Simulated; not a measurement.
# Ag2Ni2S4, PBE with spin-orbit coupling: a self-consistent calculation at fixed positions

Program: an electronic-structure code (development build), plane waves with its own PAW datasets. The cell is a known structure type with other elements put in, at an estimated volume. It was generated, and needn't be a real material.

## Input

Lengths are in Å, energies in eV and positions fractional. Keys for the starting density, mixing and convergence are left out.

```yaml
crystal:
  lattice:
    - [0.0, 5.6062642, 0.0]
    - [5.6062642, 0.0, 0.0]
    - [2.8031321, 2.8031321, -5.01533566]
  atoms:
    - { symbol: Ag, position: [0.0, 0.0, 0.0] }
    - { symbol: Ag, position: [0.75, 0.25, 0.5] }
    - { symbol: Ni, position: [0.5, 0.5, 0.0], spin: 2, spin_axis: [0.43848, 0.43848, -0.78452] }
    - { symbol: Ni, position: [0.25, 0.75, 0.5], spin: 2, spin_axis: [0.43848, 0.43848, -0.78452] }
    - { symbol: S, position: [0.375, 0.429, 0.75] }
    - { symbol: S, position: [0.571, 0.125, 0.25] }
    - { symbol: S, position: [0.875, 0.821, 0.75] }
    - { symbol: S, position: [0.179, 0.625, 0.25] }
kpoints:
  mp_grid: { grid: [4, 4, 4], shift: [0.0, 0.0, 0.5] }
magnetization:
  noncollinear: true
  spin_orbit: true
scf:
  occupations: { method: fermi_dirac }
hamiltonian:
  pseudopotentials: { kind: paw_fr }
  xc: pbe
total_charge: 2
basis:
  ecutwfc: 420
```

## Result

- Free energy: -30491.5996 eV per cell, -3811.4499 eV per atom (its zero depends on the PAW datasets)
- Energy extrapolated to zero smearing: -30491.4784 eV per cell
- Valence electrons: 96
- k-points at the start of the run: 32
- Spin: spinor wavefunctions, with every site's spin moment under 0.01 μB

Electrons near each atom are the smooth valence density's integral over a sphere (radii in Å: Ag 1.40, Ni 1.38, S 1.32). The spheres may overlap, only waves up to 11 Å⁻¹ are summed, and the values aren't ionic charges.

| Atom | Electrons |
|---|---|
| Ag 1 | 17.86 |
| Ag 2 | 17.86 |
| Ni 3 | 17.87 |
| Ni 4 | 17.87 |
| S 5 | 5.23 |
| S 6 | 5.23 |
| S 7 | 5.23 |
| S 8 | 5.23 |

Long-wave Fourier components of the smooth valence density, as its integral over the cell times exp(-iG·r), in electrons:

| h k l | d, Å | Re | Im |
|---|---|---|---|
| 0 1 0 | 4.894 | -1.95 | 1.95 |
| 0 1 1 | 4.894 | -1.95 | -1.95 |
| 1 0 0 | 4.894 | -1.95 | -1.95 |
| 1 0 1 | 4.894 | -1.95 | 1.95 |
| 1 1 0 | 3.110 | 53.2 | 10.1 |
| 1 1 2 | 3.110 | 53.2 | -10.1 |
| 1 -1 1 | 3.110 | 53.2 | 10.1 |
| 1 -1 -1 | 3.110 | 53.2 | -10.1 |
| 0 1 2 | 2.872 | 0.09 | -0.09 |
| 0 1 -1 | 2.872 | 0.09 | 0.09 |
| 1 0 2 | 2.872 | 0.09 | 0.09 |
| 1 0 -1 | 2.872 | 0.09 | -0.09 |
| 0 2 1 | 2.803 | 42.1 | 0.00 |
| 2 0 1 | 2.803 | 42.1 | 0.00 |

This state isn't known to be the ground state.
